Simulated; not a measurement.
# Rb2Ga13Ge, PBE: a self-consistent calculation at fixed positions

Program: an electronic-structure code (development build), plane waves with its own PAW datasets. The cell is a crystal's, with a point defect. It was generated, and needn't be a real material.

## Input

Lengths are in Å, energies in eV and positions fractional. Keys for the starting density, mixing and convergence are left out.

```yaml
crystal:
  lattice:
    - [6.670082, -0.041229, 0.03961]
    - [-3.370747, 5.746704, -0.017653]
    - [-3.289813, 1.932893, 9.526462]
  atoms:
    - { symbol: Rb, position: [0.204951, 0.82008, 0.579855] }
    - { symbol: Rb, position: [0.821002, 0.203241, 0.416671] }
    - { symbol: Ga, position: [0.17913, 0.816329, 0.943135] }
    - { symbol: Ga, position: [0.182727, 0.415269, 0.945814] }
    - { symbol: Ga, position: [0.566291, 0.803726, 0.940298] }
    - { symbol: Ga, position: [0.827011, 0.182705, 0.062622] }
    - { symbol: Ga, position: [0.420562, 0.192764, 0.043415] }
    - { symbol: Ga, position: [0.831562, 0.578714, 0.054265] }
    - { symbol: Ga, position: [0.455035, 0.539923, 0.364751] }
    - { symbol: Ge, position: [0.546582, 0.434473, 0.634315] }
    - { symbol: Ga, position: [0.199571, 0.792801, 0.235421] }
    - { symbol: Ga, position: [0.22893, 0.202683, 0.226998] }
    - { symbol: Ga, position: [0.806877, 0.789196, 0.221774] }
    - { symbol: Ga, position: [0.773331, 0.199959, 0.761339] }
    - { symbol: Ga, position: [0.212302, 0.220201, 0.768237] }
    - { symbol: Ga, position: [0.78368, 0.788145, 0.76415] }
kpoints:
  mp_grid: { grid: [3, 3, 2], shift: [0.0, 0.5, 0.5] }
magnetization:
  spin_polarized: false
scf:
  occupations: { method: fermi_dirac }
  lower_state_search: "off"
hamiltonian:
  pseudopotentials: { kind: paw }
  xc: pbe
basis:
  ecutwfc: 420
```

## Result

- Free energy: -60009.9264 eV per cell, -3750.6204 eV per atom (its zero depends on the PAW datasets)
- Energy extrapolated to zero smearing: -60009.8216 eV per cell
- Valence electrons: 201
- k-points at the start of the run: 9
- Spin: not polarised

Electrons near each atom are the smooth valence density's integral over a sphere (radii in Å: Rb 1.40, Ga 1.40, Ge 1.40). The spheres may overlap, only waves up to 11 Å⁻¹ are summed, and the values aren't ionic charges.

| Atom | Electrons |
|---|---|
| Rb 1 | 7.48 |
| Rb 2 | 7.49 |
| Ga 3 | 12.22 |
| Ga 4 | 12.22 |
| Ga 5 | 12.12 |
| Ga 6 | 12.17 |
| Ga 7 | 12.20 |
| Ga 8 | 12.23 |
| Ga 9 | 11.97 |
| Ge 10 | 12.97 |
| Ga 11 | 12.06 |
| Ga 12 | 12.09 |
| Ga 13 | 12.10 |
| Ga 14 | 12.00 |
| Ga 15 | 12.03 |
| Ga 16 | 11.97 |

Long-wave Fourier components of the smooth valence density, as its integral over the cell times exp(-iG·r), in electrons:

| h k l | d, Å | Re | Im |
|---|---|---|---|
| 0 0 1 | 9.545 | 47.4 | 1.48 |
| 1 -1 -1 | 5.668 | -0.78 | 0.85 |
| 1 0 0 | 5.632 | -2.08 | -1.68 |
| 0 1 0 | 5.614 | -2.76 | -2.51 |
| 1 -1 0 | 5.390 | 23.9 | -5.18 |
| 0 1 1 | 5.318 | 20.7 | 1.28 |
| 1 0 -1 | 5.302 | 23.2 | 3.29 |
| 0 0 2 | 4.772 | -10.0 | -2.42 |
| 1 0 1 | 4.498 | 1.80 | -6.47 |
| 1 -1 -2 | 4.482 | 0.51 | 2.62 |
| 0 1 -1 | 4.470 | -1.12 | 1.59 |
| 1 -1 1 | 4.094 | -18.2 | 0.36 |
| 0 1 2 | 4.051 | -25.2 | -1.77 |
| 1 0 -2 | 4.030 | -24.0 | 0.05 |

This state isn't known to be the ground state.
